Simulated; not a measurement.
# MgPbLi2, r2SCAN: a self-consistent calculation at fixed positions

Program: an electronic-structure code (development build), plane waves with its own PAW datasets. The cell is strained, with displaced atoms. It was generated, and needn't be a real material.

## Input

Lengths are in Å, energies in eV and positions fractional. Keys for the starting density, mixing and convergence are left out.

```yaml
crystal:
  lattice:
    - [0.016885, 3.313444, 3.197814]
    - [3.386664, -0.031922, 3.24662]
    - [3.368971, 3.344558, -0.014229]
  atoms:
    - { symbol: Mg, position: [0.029942, 0.988068, 0.987748] }
    - { symbol: Pb, position: [0.477059, 0.491193, 0.499349] }
    - { symbol: Li, position: [0.230636, 0.253905, 0.268062] }
    - { symbol: Li, position: [0.769623, 0.741847, 0.737411] }
kpoints:
  mp_grid: { grid: [5, 5, 5], shift: [0.0, 0.0, 0.5] }
magnetization:
  spin_polarized: false
scf:
  occupations: { method: fermi_dirac, width: 0.0228 }
  lower_state_search: "off"
hamiltonian:
  pseudopotentials: { kind: paw }
  xc: r2scan
basis:
  ecutwfc: 500
```

## Result

- Free energy: -14258.6616 eV per cell, -3564.6654 eV per atom (its zero depends on the PAW datasets)
- Energy extrapolated to zero smearing: -14258.6609 eV per cell
- Valence electrons: 30
- k-points at the start of the run: 63
- Spin: not polarised

Electrons near each atom are the smooth valence density's integral over a sphere (radii in Å: Mg 1.40, Pb 1.40, Li 1.40). The spheres may overlap, only waves up to 11 Å⁻¹ are summed, and the values aren't ionic charges.

| Atom | Electrons |
|---|---|
| Mg 1 | 8.84 |
| Pb 2 | 12.21 |
| Li 3 | 2.81 |
| Li 4 | 2.81 |

Long-wave Fourier components of the smooth valence density, as the integral over the cell of the density times exp(-iG·r), in electrons:

| h k l | d, Å | Re | Im |
|---|---|---|---|
| 0 1 0 | 3.864 | -1.82 | 0.06 |
| 0 0 1 | 3.836 | -2.03 | 0.57 |
| 1 1 1 | 3.813 | -1.35 | -2.18 |
| 1 0 0 | 3.787 | -1.06 | -2.80 |
| 0 1 1 | 3.369 | 11.8 | 1.65 |
| 1 0 1 | 3.345 | 11.7 | 0.48 |
| 1 1 0 | 3.229 | 11.3 | 0.72 |
| 1 -1 0 | 2.374 | 14.8 | -1.20 |
| 1 1 2 | 2.373 | 14.9 | 1.33 |
| 0 1 -1 | 2.345 | 14.9 | 0.36 |
| 1 2 1 | 2.344 | 14.7 | 1.66 |
| 1 0 -1 | 2.319 | 14.4 | -0.85 |
| 2 1 1 | 2.301 | 14.2 | 0.38 |
| 0 2 1 | 2.032 | 1.91 | 0.81 |

This state isn't known to be the ground state.
